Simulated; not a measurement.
# Rh2Si4Au4, a composed functional: a self-consistent calculation at fixed positions

Program: an electronic-structure code (development build), plane waves with its own PAW datasets. The cell is a known structure type with other elements put in, then strained and with its atoms displaced. It was generated, and needn't be a real material.

## Input

Lengths are in Å, energies in eV and positions fractional. Keys for the starting density, mixing and convergence are left out.

```yaml
crystal:
  lattice:
    - [0.022442, 3.950164, 0.03999]
    - [4.951779, -1.946751, -0.022402]
    - [-0.443995, 1.888258, -8.419476]
  atoms:
    - { symbol: Rh, position: [0.224416, 0.896892, 0.375337] }
    - { symbol: Rh, position: [0.727085, 0.107953, 0.643084] }
    - { symbol: Si, position: [0.388493, 0.289012, 0.57512] }
    - { symbol: Si, position: [0.649365, 0.707447, 0.44114] }
    - { symbol: Si, position: [0.55047, 0.853788, 0.863323] }
    - { symbol: Si, position: [0.524254, 0.107911, 0.136437] }
    - { symbol: Au, position: [0.976371, 0.66845, 0.665739] }
    - { symbol: Au, position: [0.904283, 0.29773, 0.342237] }
    - { symbol: Au, position: [0.190522, 0.283408, 0.889911] }
    - { symbol: Au, position: [0.806654, 0.736202, 0.107022] }
kpoints:
  mp_grid: { grid: [5, 4, 2], shift: [0.0, 0.0, 0.0] }
magnetization:
  spin_polarized: false
scf:
  occupations: { method: fermi_dirac }
  lower_state_search: "off"
hamiltonian:
  pseudopotentials: { kind: paw }
  xc: { exchange: { slater: 0.24, rpw86: 0.76 }, correlation: pbe }
basis:
  ecutwfc: 420
```

## Result

- Free energy: -67804.6491 eV per cell, -6780.4649 eV per atom (its zero depends on the PAW datasets)
- Energy extrapolated to zero smearing: -67804.5873 eV per cell
- Valence electrons: 126
- k-points at the start of the run: 22
- Spin: not polarised

Electrons near each atom are the smooth valence density's integral over a sphere (radii in Å: Rh 1.40, Si 1.40, Au 1.40). The spheres may overlap, only waves up to 11 Å⁻¹ are summed, and the values aren't ionic charges.

| Atom | Electrons |
|---|---|
| Rh 1 | 16.73 |
| Rh 2 | 16.75 |
| Si 3 | 4.14 |
| Si 4 | 4.03 |
| Si 5 | 3.40 |
| Si 6 | 3.41 |
| Au 7 | 17.97 |
| Au 8 | 17.97 |
| Au 9 | 17.74 |
| Au 10 | 17.76 |

Long-wave Fourier components of the smooth valence density, as its integral over the cell times exp(-iG·r), in electrons:

| h k l | d, Å | Re | Im |
|---|---|---|---|
| 0 0 1 | 8.438 | -14.1 | 2.28 |
| 0 1 0 | 4.956 | 7.54 | -0.98 |
| 0 1 -1 | 4.376 | -15.8 | 4.76 |
| 0 0 2 | 4.219 | -7.79 | 0.84 |
| 0 1 1 | 4.177 | -1.31 | -2.16 |
| 1 0 0 | 3.627 | 28.9 | 10.8 |
| 1 -1 1 | 3.574 | 26.2 | 8.19 |
| 1 -1 0 | 3.572 | -5.72 | -4.74 |
| 1 0 1 | 3.569 | -2.44 | -4.26 |
| 0 1 -2 | 3.300 | -26.2 | 1.08 |
| 1 0 -1 | 3.137 | -7.72 | -2.94 |
| 0 1 2 | 3.131 | 27.5 | 2.38 |
| 1 -1 2 | 3.067 | 0.10 | -1.68 |
| 1 -1 -1 | 3.064 | 34.1 | 3.83 |

This state isn't known to be the ground state.
